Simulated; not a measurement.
# PtZnF6, r2SCAN: a self-consistent calculation at fixed positions

Program: an electronic-structure code (development build), plane waves with its own PAW datasets. The cell is a known structure type with other elements put in, then strained and with its atoms displaced. It was generated, and needn't be a real material.

## Input

Lengths are in Å, energies in eV and positions fractional. Keys for the starting density, mixing and convergence are left out.

```yaml
crystal:
  lattice:
    - [5.082454, -0.019184, 0.052396]
    - [-2.557841, 4.425394, -0.022818]
    - [0.059315, -2.940272, 4.676071]
  atoms:
    - { symbol: Pt, position: [0.006173, 0.003496, 0.016066] }
    - { symbol: Zn, position: [0.495097, 0.001074, 0.494782] }
    - { symbol: F, position: [0.245068, 0.877723, 0.757989] }
    - { symbol: F, position: [0.88849, 0.118633, 0.748138] }
    - { symbol: F, position: [0.648905, 0.518074, 0.736898] }
    - { symbol: F, position: [0.760163, 0.114112, 0.250431] }
    - { symbol: F, position: [0.148261, 0.906418, 0.261945] }
    - { symbol: F, position: [0.348142, 0.47292, 0.243739] }
kpoints:
  mp_grid: { grid: [4, 5, 4], shift: [0.0, 0.0, 0.0] }
magnetization:
  spin_polarized: false
scf:
  occupations: { method: fermi_dirac }
  lower_state_search: "off"
hamiltonian:
  pseudopotentials: { kind: paw }
  xc: r2scan
basis:
  ecutwfc: 500
```

## Result

- Free energy: -20718.7403 eV per cell, -2589.8425 eV per atom (its zero depends on the PAW datasets)
- Energy extrapolated to zero smearing: -20718.7403 eV per cell
- Valence electrons: 72
- k-points at the start of the run: 42
- Spin: not polarised

Electrons near each atom are the smooth valence density's integral over a sphere (radii in Å: Pt 1.40, Zn 1.40, F 0.96). The spheres may overlap, only waves up to 11 Å⁻¹ are summed, and the values aren't ionic charges.

| Atom | Electrons |
|---|---|
| Pt 1 | 17.70 |
| Zn 2 | 11.58 |
| F 3 | 6.76 |
| F 4 | 6.70 |
| F 5 | 6.76 |
| F 6 | 6.80 |
| F 7 | 6.79 |
| F 8 | 6.81 |

Long-wave Fourier components of the smooth valence density, as the integral over the cell of the density times exp(-iG·r), in electrons:

| h k l | d, Å | Re | Im |
|---|---|---|---|
| 0 0 1 | 4.678 | 3.49 | -1.65 |
| 1 0 0 | 4.212 | 5.47 | -1.85 |
| 0 1 -1 | 4.210 | 6.20 | 2.18 |
| 1 -1 0 | 4.194 | 5.46 | -0.45 |
| 1 -1 1 | 3.768 | 27.0 | -0.24 |
| 0 1 0 | 3.740 | 27.8 | -1.19 |
| 1 0 -1 | 3.691 | 27.5 | -0.58 |
| 1 0 1 | 2.766 | 12.0 | -0.75 |
| 0 1 -2 | 2.745 | 12.8 | -0.23 |
| 1 -1 -1 | 2.725 | 12.1 | 1.54 |
| 1 -2 1 | 2.556 | 3.77 | -0.52 |
| 2 -1 0 | 2.541 | 4.01 | 1.46 |
| 1 1 -1 | 2.539 | 2.04 | 0.10 |
| 1 -1 2 | 2.388 | 0.38 | -3.89 |

This state isn't known to be the ground state.
